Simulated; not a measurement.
# Cu2Cr4O8, r2SCAN: a self-consistent calculation at fixed positions

Program: an electronic-structure code (development build), plane waves with its own PAW datasets. The cell is a known structure type with other elements put in, at an estimated volume. It was generated, and needn't be a real material.

## Input

Lengths are in Å, energies in eV and positions fractional. Keys for the starting density, mixing and convergence are left out.

```yaml
crystal:
  lattice:
    - [0.0, 4.09519374, 4.09519374]
    - [4.09519374, 0.0, 4.09519374]
    - [4.09519374, 4.09519374, 0.0]
  atoms:
    - { symbol: Cu, position: [0.125, 0.125, 0.125] }
    - { symbol: Cu, position: [0.875, 0.875, 0.875] }
    - { symbol: Cr, position: [0.5, 0.5, 0.5] }
    - { symbol: Cr, position: [0.0, 0.5, 0.5] }
    - { symbol: Cr, position: [0.5, 0.5, 0.0] }
    - { symbol: Cr, position: [0.5, 0.0, 0.5] }
    - { symbol: O, position: [0.2615, 0.2615, 0.2615] }
    - { symbol: O, position: [0.2845, 0.7385, 0.7385] }
    - { symbol: O, position: [0.2615, 0.2615, 0.7155] }
    - { symbol: O, position: [0.7385, 0.2845, 0.7385] }
    - { symbol: O, position: [0.7155, 0.2615, 0.2615] }
    - { symbol: O, position: [0.7385, 0.7385, 0.7385] }
    - { symbol: O, position: [0.2615, 0.7155, 0.2615] }
    - { symbol: O, position: [0.7385, 0.7385, 0.2845] }
kpoints:
  mp_grid: { grid: [4, 4, 4], shift: [0.0, 0.0, 0.0] }
magnetization:
  spin_polarized: false
scf:
  occupations: { method: fermi_dirac, width: 0.0405 }
  lower_state_search: "off"
hamiltonian:
  pseudopotentials: { kind: paw }
  xc: r2scan
basis:
  ecutwfc: 500
```

## Result

- Free energy: -31341.6428 eV per cell, -2238.6888 eV per atom (its zero depends on the PAW datasets)
- Energy extrapolated to zero smearing: -31341.5944 eV per cell
- Valence electrons: 142
- k-points at the start of the run: 8
- Spin: not polarised

Electrons near each atom are the smooth valence density's integral over a sphere (radii in Å: Cu 1.40, Cr 1.40, O 0.95). The spheres may overlap, only waves up to 11 Å⁻¹ are summed, and the values aren't ionic charges.

| Atom | Electrons |
|---|---|
| Cu 1 | 19.12 |
| Cu 2 | 19.12 |
| Cr 3 | 14.41 |
| Cr 4 | 14.41 |
| Cr 5 | 14.41 |
| Cr 6 | 14.41 |
| O 7 | 5.79 |
| O 8 | 5.79 |
| O 9 | 5.79 |
| O 10 | 5.79 |
| O 11 | 5.79 |
| O 12 | 5.79 |
| O 13 | 5.79 |
| O 14 | 5.79 |

Long-wave Fourier components of the smooth valence density, as its integral over the cell times exp(-iG·r), in electrons:

| h k l | d, Å | Re | Im |
|---|---|---|---|
| 0 0 1 | 4.729 | -3.90 | 0.00 |
| 0 1 0 | 4.729 | -3.90 | 0.00 |
| 1 0 0 | 4.729 | -3.90 | 0.00 |
| 1 1 1 | 4.729 | 3.90 | 0.00 |
| 0 1 -1 | 2.896 | 29.3 | 0.00 |
| 1 0 -1 | 2.896 | 29.3 | 0.00 |
| 1 1 2 | 2.896 | -29.3 | 0.00 |
| 1 2 1 | 2.896 | -29.3 | 0.00 |
| 1 -1 0 | 2.896 | 29.3 | 0.00 |
| 2 1 1 | 2.896 | -29.3 | 0.00 |
| 0 1 2 | 2.470 | -33.6 | 0.00 |
| 0 2 1 | 2.470 | -33.6 | 0.00 |
| 1 0 2 | 2.470 | -33.6 | 0.00 |
| 1 1 -1 | 2.470 | 33.6 | 0.00 |

This state isn't known to be the ground state.
